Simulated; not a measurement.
# PHGeCa, B3LYP: a self-consistent calculation at fixed positions

Program: an electronic-structure code (development build), plane waves with its own PAW datasets. The cell is a known structure type with other elements put in, at an estimated volume. It was generated, and needn't be a real material.

## Input

Lengths are in Å, energies in eV and positions fractional. Keys for the starting density, mixing and convergence are left out.

```yaml
crystal:
  lattice:
    - [2.097345, 3.632703, 0.0]
    - [-2.097345, 3.632703, 0.0]
    - [0.0, 0.0, 4.850132]
  atoms:
    - { symbol: P, position: [0.6667, 0.6666, 0.5652] }
    - { symbol: H, position: [0.6667, 0.6666, 0.9293] }
    - { symbol: Ge, position: [0.3333, 0.3334, 0.4243] }
    - { symbol: Ca, position: [0.0, 0.0, 0.0] }
kpoints:
  mp_grid: { grid: [3, 3, 2], shift: [0, 0, 0] }
magnetization:
  spin_polarized: false
scf:
  occupations: { method: methfessel_paxton, width: 0.0151 }
hamiltonian:
  pseudopotentials: { kind: paw }
  xc: b3lyp
basis:
  ecutwfc: 420
```

## Result

The hybrid ran on the mesh above. Its free energy and density were then corrected to a 5×5×4 mesh, by adding the change that a BLYP run showed between the two meshes.

- Free energy: -6903.3356 eV per cell, -1725.8339 eV per atom (its zero depends on the PAW datasets)
- Valence electrons: 30
- k-points at the start of the run: 8
- Spin: not polarised

Electrons near each atom are the smooth valence density's integral over a sphere (radii in Å: P 1.39, H 0.66, Ge 1.40, Ca 1.40). The spheres may overlap, only waves up to 11 Å⁻¹ are summed, and the values aren't ionic charges.

| Atom | Electrons |
|---|---|
| P 1 | 4.56 |
| H 2 | 0.66 |
| Ge 3 | 12.93 |
| Ca 4 | 8.40 |

Long-wave Fourier components of the smooth valence density, as its integral over the cell times exp(-iG·r), in electrons:

| h k l | d, Å | Re | Im |
|---|---|---|---|
| 0 0 1 | 4.850 | -5.33 | -3.77 |
| 0 1 0 | 3.633 | -0.62 | -6.42 |
| 1 0 0 | 3.633 | -0.62 | -6.42 |
| 1 1 0 | 3.633 | -0.62 | 6.42 |
| 0 1 1 | 2.908 | 5.50 | 8.28 |
| 0 1 -1 | 2.908 | 14.7 | 4.79 |
| 1 0 1 | 2.908 | 5.50 | 8.28 |
| 1 0 -1 | 2.908 | 14.6 | 4.79 |
| 1 1 1 | 2.908 | 14.6 | -4.79 |
| 1 1 -1 | 2.908 | 5.50 | -8.28 |
| 0 0 2 | 2.425 | 10.5 | 6.42 |
| 1 2 0 | 2.097 | 12.4 | 0.00 |
| 1 -1 0 | 2.097 | 12.4 | 0.00 |
| 2 1 0 | 2.097 | 12.4 | 0.00 |

This state isn't known to be the ground state.
